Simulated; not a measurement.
# S2Rb4, a composed functional: a self-consistent calculation at fixed positions

Program: an electronic-structure code (development build), plane waves with its own PAW datasets. The cell is a known structure type with other elements put in, at an estimated volume, with no exact symmetry. It was generated, and needn't be a real material.

## Input

Lengths are in Å, energies in eV and positions fractional. Keys for the starting density, mixing and convergence are left out.

```yaml
crystal:
  lattice:
    - [5.26368764, -0.07773592, -0.04397824]
    - [-0.07773592, 5.30682739, -0.01414897]
    - [-0.07166326, -0.02305669, 8.53082841]
  atoms:
    - { symbol: S, position: [0.262311, 0.252657, 0.207401] }
    - { symbol: S, position: [0.745176, 0.752902, 0.796167] }
    - { symbol: Rb, position: [0.745905, 0.265777, 0.991603] }
    - { symbol: Rb, position: [0.245371, 0.754279, 0.000617] }
    - { symbol: Rb, position: [0.245159, 0.258555, 0.649724] }
    - { symbol: Rb, position: [0.763999, 0.735369, 0.353721] }
kpoints:
  mp_grid: { grid: [4, 4, 2], shift: [0.5, 0.0, 0.5] }
magnetization:
  spin_polarized: false
scf:
  occupations: { method: fermi_dirac }
  lower_state_search: "off"
hamiltonian:
  pseudopotentials: { kind: paw }
  xc: { exchange: pbe, correlation: none }
basis:
  ecutwfc: 420
```

## Result

- Free energy: -14646.6489 eV per cell, -2441.1081 eV per atom (its zero depends on the PAW datasets)
- Energy extrapolated to zero smearing: -14646.6489 eV per cell
- Valence electrons: 48
- k-points at the start of the run: 16
- Spin: not polarised

Electrons near each atom are the smooth valence density's integral over a sphere (radii in Å: S 1.32, Rb 1.40). The spheres may overlap, only waves up to 11 Å⁻¹ are summed, and the values aren't ionic charges.

| Atom | Electrons |
|---|---|
| S 1 | 5.21 |
| S 2 | 5.22 |
| Rb 3 | 7.51 |
| Rb 4 | 7.50 |
| Rb 5 | 7.41 |
| Rb 6 | 7.41 |

Long-wave Fourier components of the smooth valence density, as its integral over the cell times exp(-iG·r), in electrons:

| h k l | d, Å | Re | Im |
|---|---|---|---|
| 0 0 1 | 8.530 | 9.58 | 0.44 |
| 0 1 0 | 5.305 | -1.44 | 0.02 |
| 1 0 0 | 5.261 | 0.26 | 0.00 |
| 0 1 -1 | 4.516 | -1.17 | -0.26 |
| 1 0 -1 | 4.512 | -1.13 | 0.07 |
| 0 1 1 | 4.493 | 1.35 | 0.34 |
| 1 0 1 | 4.445 | 0.09 | -0.08 |
| 0 0 2 | 4.265 | 0.98 | 0.81 |
| 1 -1 0 | 3.792 | 7.43 | -1.50 |
| 1 1 0 | 3.682 | -7.21 | 0.03 |
| 1 -1 -1 | 3.475 | -12.5 | -0.46 |
| 1 -1 1 | 3.455 | -15.1 | -0.73 |
| 1 1 -1 | 3.400 | 13.4 | -0.50 |
| 1 1 1 | 3.361 | 13.7 | -0.15 |

This state isn't known to be the ground state.
